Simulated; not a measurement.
# LaCo2Si2, PBE: a self-consistent calculation at fixed positions

Program: an electronic-structure code (development build), plane waves with its own PAW datasets. The cell is a known structure type with other elements put in, at an estimated volume. It was generated, and needn't be a real material.

## Input

Lengths are in Å, energies in eV and positions fractional. Keys for the starting density, mixing and convergence are left out.

```yaml
crystal:
  lattice:
    - [0.0, 3.927739, 0.0]
    - [3.927739, 0.0, 0.0]
    - [1.963869, 1.963869, -5.548178]
  atoms:
    - { symbol: La, position: [0.0, 0.0, 0.0] }
    - { symbol: Co, position: [0.75, 0.25, 0.5] }
    - { symbol: Co, position: [0.25, 0.75, 0.5] }
    - { symbol: Si, position: [0.375, 0.375, 0.25] }
    - { symbol: Si, position: [0.625, 0.625, 0.75] }
kpoints:
  mp_grid: { grid: [5, 5, 3], shift: [0.5, 0.5, 0.5] }
magnetization:
  spin_polarized: false
scf:
  occupations: { method: fermi_dirac }
  lower_state_search: "off"
hamiltonian:
  pseudopotentials: { kind: paw }
  xc: pbe
basis:
  ecutwfc: 420
```

## Result

- Free energy: -17777.0949 eV per cell, -3555.4190 eV per atom (its zero depends on the PAW datasets)
- Energy extrapolated to zero smearing: -17777.0359 eV per cell
- Valence electrons: 53
- k-points at the start of the run: 24
- Spin: not polarised

Electrons near each atom are the smooth valence density's integral over a sphere (radii in Å: La 1.40, Co 1.39, Si 1.40). The spheres may overlap, only waves up to 11 Å⁻¹ are summed, and the values aren't ionic charges.

| Atom | Electrons |
|---|---|
| La 1 | 8.24 |
| Co 2 | 16.72 |
| Co 3 | 16.72 |
| Si 4 | 3.51 |
| Si 5 | 3.51 |

Long-wave Fourier components of the smooth valence density, as its integral over the cell times exp(-iG·r), in electrons:

| h k l | d, Å | Re | Im |
|---|---|---|---|
| 0 0 1 | 5.548 | -23.0 | 0.00 |
| 1 0 1 | 3.703 | 3.03 | 0.00 |
| 0 1 0 | 3.703 | 3.02 | 0.00 |
| 0 1 1 | 3.703 | 3.03 | 0.00 |
| 1 0 0 | 3.703 | 3.02 | 0.00 |
| 1 1 1 | 2.777 | -19.1 | 0.00 |
| 1 -1 0 | 2.777 | -19.1 | 0.00 |
| 0 0 2 | 2.774 | 25.8 | 0.00 |
| 0 1 -1 | 2.693 | 4.31 | 0.00 |
| 0 1 2 | 2.693 | 4.31 | 0.00 |
| 1 0 2 | 2.693 | 4.31 | 0.00 |
| 1 0 -1 | 2.693 | 4.31 | 0.00 |
| 1 1 0 | 2.483 | 25.2 | 0.00 |
| 1 1 2 | 2.483 | 25.2 | 0.00 |

This state isn't known to be the ground state.
